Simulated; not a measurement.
# TeCd, a composed functional: a self-consistent calculation at fixed positions

Program: an electronic-structure code (development build), plane waves with its own PAW datasets. The cell is a known structure type with other elements put in, then strained and with its atoms displaced. It was generated, and needn't be a real material.

## Input

Lengths are in Å, energies in eV and positions fractional. Keys for the starting density, mixing and convergence are left out.

```yaml
crystal:
  lattice:
    - [3.685423, -0.002717, 0.017069]
    - [-0.002717, 3.693449, -0.010402]
    - [0.017069, -0.010402, 3.690953]
  atoms:
    - { symbol: Te, position: [0.521088, 0.55399, 0.501777] }
    - { symbol: Cd, position: [0.047422, 0.963241, 0.990426] }
kpoints:
  mp_grid: { grid: [5, 5, 5], shift: [0.0, 0.0, 0.0] }
magnetization:
  spin_polarized: false
scf:
  occupations: { method: methfessel_paxton, width: 0.0205 }
  lower_state_search: "off"
hamiltonian:
  pseudopotentials: { kind: paw }
  xc: { exchange: r2scan, correlation: pbe }
basis:
  ecutwfc: 500
```

## Result

- Free energy: -15262.0997 eV per cell, -7631.0498 eV per atom (its zero depends on the PAW datasets)
- Energy extrapolated to zero smearing: -15262.0996 eV per cell
- Valence electrons: 36
- k-points at the start of the run: 63
- Spin: not polarised

Electrons near each atom are the smooth valence density's integral over a sphere (radii in Å: Te 1.40, Cd 1.40). The spheres may overlap, only waves up to 11 Å⁻¹ are summed, and the values aren't ionic charges.

| Atom | Electrons |
|---|---|
| Te 1 | 14.08 |
| Cd 2 | 18.64 |

Long-wave Fourier components of the smooth valence density, as its integral over the cell times exp(-iG·r), in electrons:

| h k l | d, Å | Re | Im |
|---|---|---|---|
| 0 1 0 | 3.693 | 4.37 | 7.14 |
| 0 0 1 | 3.691 | 4.10 | 1.03 |
| 1 0 0 | 3.685 | 3.55 | -2.99 |
| 1 0 1 | 2.620 | 20.0 | -4.05 |
| 0 1 -1 | 2.618 | 19.8 | -0.57 |
| 1 -1 0 | 2.611 | 18.5 | -4.45 |
| 1 1 0 | 2.607 | 19.4 | -4.52 |
| 0 1 1 | 2.603 | 19.3 | 0.69 |
| 1 0 -1 | 2.596 | 19.4 | -5.22 |
| 1 -1 1 | 2.142 | 2.60 | -5.81 |
| 1 1 1 | 2.132 | 4.29 | 2.93 |
| 1 1 -1 | 2.127 | 4.14 | 1.60 |
| 1 -1 -1 | 2.121 | 2.01 | -6.92 |
| 0 2 0 | 1.847 | 11.6 | 0.41 |

This state isn't known to be the ground state.
